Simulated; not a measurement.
# Pb4Te4Pt6, a composed functional: a self-consistent calculation at fixed positions

Program: an electronic-structure code (development build), plane waves with its own PAW datasets. The cell is a known structure type with other elements put in, then strained and with its atoms displaced. It was generated, and needn't be a real material.

## Input

Lengths are in Å, energies in eV and positions fractional. Keys for the starting density, mixing and convergence are left out.

```yaml
crystal:
  lattice:
    - [8.443598, 0.03569, 0.006827]
    - [0.024646, 5.722048, 0.086104]
    - [0.005015, 0.091603, 6.327964]
  atoms:
    - { symbol: Pb, position: [0.249669, 0.722974, 0.787436] }
    - { symbol: Pb, position: [0.751869, 0.253172, 0.185109] }
    - { symbol: Pb, position: [0.265421, 0.251368, 0.269627] }
    - { symbol: Pb, position: [0.762628, 0.738568, 0.747294] }
    - { symbol: Te, position: [0.962727, 0.231731, 0.679302] }
    - { symbol: Te, position: [0.548095, 0.285688, 0.650687] }
    - { symbol: Te, position: [0.449603, 0.725132, 0.334226] }
    - { symbol: Te, position: [0.035226, 0.766859, 0.307858] }
    - { symbol: Pt, position: [0.233123, 0.207223, 0.764189] }
    - { symbol: Pt, position: [0.742675, 0.740227, 0.23719] }
    - { symbol: Pt, position: [0.985167, 0.990344, 0.012091] }
    - { symbol: Pt, position: [0.533424, 0.493878, 0.015887] }
    - { symbol: Pt, position: [0.509766, 0.008192, 0.010627] }
    - { symbol: Pt, position: [0.001379, 0.4962, 0.998714] }
kpoints:
  mp_grid: { grid: [2, 3, 3], shift: [0.0, 0.0, 0.5] }
magnetization:
  spin_polarized: false
scf:
  occupations: { method: fermi_dirac, width: 0.0556 }
  lower_state_search: "off"
hamiltonian:
  pseudopotentials: { kind: paw }
  xc: { exchange: { rpbe: 0.28, b88: 0.72 }, correlation: lyp }
basis:
  ecutwfc: 420
```

## Result

- Free energy: -150929.0985 eV per cell, -10780.6499 eV per atom (its zero depends on the PAW datasets)
- Energy extrapolated to zero smearing: -150929.0863 eV per cell
- Valence electrons: 228
- k-points at the start of the run: 10
- Spin: not polarised

Electrons near each atom are the smooth valence density's integral over a sphere (radii in Å: Pb 1.40, Te 1.40, Pt 1.40). The spheres may overlap, only waves up to 11 Å⁻¹ are summed, and the values aren't ionic charges.

| Atom | Electrons |
|---|---|
| Pb 1 | 12.05 |
| Pb 2 | 12.28 |
| Pb 3 | 11.99 |
| Pb 4 | 12.04 |
| Te 5 | 14.53 |
| Te 6 | 14.21 |
| Te 7 | 14.36 |
| Te 8 | 14.61 |
| Pt 9 | 17.21 |
| Pt 10 | 17.25 |
| Pt 11 | 17.50 |
| Pt 12 | 17.32 |
| Pt 13 | 17.10 |
| Pt 14 | 17.25 |

Long-wave Fourier components of the smooth valence density, as its integral over the cell times exp(-iG·r), in electrons:

| h k l | d, Å | Re | Im |
|---|---|---|---|
| 1 0 0 | 8.443 | 1.91 | 6.05 |
| 0 0 1 | 6.326 | 46.1 | -4.16 |
| 0 1 0 | 5.720 | -2.04 | -0.33 |
| 1 0 1 | 5.066 | 21.3 | 13.2 |
| 1 0 -1 | 5.059 | -13.1 | 1.92 |
| 1 1 0 | 4.754 | -8.16 | -3.32 |
| 1 -1 0 | 4.717 | 22.5 | -6.03 |
| 0 1 1 | 4.306 | 31.5 | 1.55 |
| 2 0 0 | 4.222 | 27.9 | -5.02 |
| 0 1 -1 | 4.182 | -28.7 | -0.95 |
| 1 1 1 | 3.848 | 1.28 | 0.59 |
| 1 -1 -1 | 3.825 | -1.67 | -0.71 |
| 1 1 -1 | 3.755 | -9.58 | 0.98 |
| 1 -1 1 | 3.740 | -4.03 | -3.01 |

This state isn't known to be the ground state.
